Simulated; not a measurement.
# Cd4Tm2, PBE: a self-consistent calculation at fixed positions

Program: an electronic-structure code (development build), plane waves with its own PAW datasets. The cell is a known structure type with other elements put in, then strained and with its atoms displaced. It was generated, and needn't be a real material.

## Input

Lengths are in Å, energies in eV and positions fractional. Keys for the starting density, mixing and convergence are left out.

```yaml
crystal:
  lattice:
    - [-2.489793, 3.77184, 4.16571]
    - [4.9304, 0.02923, -0.055437]
    - [2.535613, 3.90932, -4.264725]
  atoms:
    - { symbol: Cd, position: [0.190402, 0.138216, 0.846079] }
    - { symbol: Cd, position: [0.658664, 0.16717, 0.303475] }
    - { symbol: Cd, position: [0.770016, 0.772861, 0.118131] }
    - { symbol: Cd, position: [0.394469, 0.818688, 0.725606] }
    - { symbol: Tm, position: [0.8305, 0.586804, 0.658548] }
    - { symbol: Tm, position: [0.183279, 0.422418, 0.315895] }
kpoints:
  mp_grid: { grid: [3, 4, 3], shift: [0.5, 0.0, 0.5] }
magnetization:
  spin_polarized: false
scf:
  occupations: { method: fermi_dirac }
  lower_state_search: "off"
hamiltonian:
  pseudopotentials: { kind: paw }
  xc: pbe
basis:
  ecutwfc: 420
```

## Result

- Free energy: -58841.9725 eV per cell, -9806.9954 eV per atom (its zero depends on the PAW datasets)
- Energy extrapolated to zero smearing: -58841.5742 eV per cell
- Valence electrons: 126
- k-points at the start of the run: 19
- Spin: not polarised

Electrons near each atom are the smooth valence density's integral over a sphere (radii in Å: Cd 1.40, Tm 1.40). The spheres may overlap, only waves up to 11 Å⁻¹ are summed, and the values aren't ionic charges.

| Atom | Electrons |
|---|---|
| Cd 1 | 18.81 |
| Cd 2 | 18.87 |
| Cd 3 | 18.86 |
| Cd 4 | 18.80 |
| Tm 5 | 20.80 |
| Tm 6 | 20.80 |

Long-wave Fourier components of the smooth valence density, as its integral over the cell times exp(-iG·r), in electrons:

| h k l | d, Å | Re | Im |
|---|---|---|---|
| 0 0 1 | 5.732 | -4.59 | 1.86 |
| 1 0 0 | 5.588 | 3.16 | 4.27 |
| 1 -1 -1 | 4.290 | -1.51 | -3.18 |
| 0 1 0 | 4.207 | -4.56 | 5.26 |
| 1 0 -1 | 4.186 | -15.0 | -1.49 |
| 0 1 1 | 4.170 | -3.63 | 13.2 |
| 1 -1 0 | 4.127 | 2.93 | 1.60 |
| 1 0 1 | 3.839 | 17.7 | -1.79 |
| 1 -1 -2 | 3.004 | 36.9 | -1.92 |
| 2 -1 -1 | 2.946 | -34.7 | 3.65 |
| 0 1 -1 | 2.931 | 35.0 | -2.04 |
| 1 1 0 | 2.907 | -35.5 | -7.36 |
| 0 1 2 | 2.894 | 47.0 | 14.3 |
| 0 0 2 | 2.866 | -42.8 | 0.67 |

This state isn't known to be the ground state.
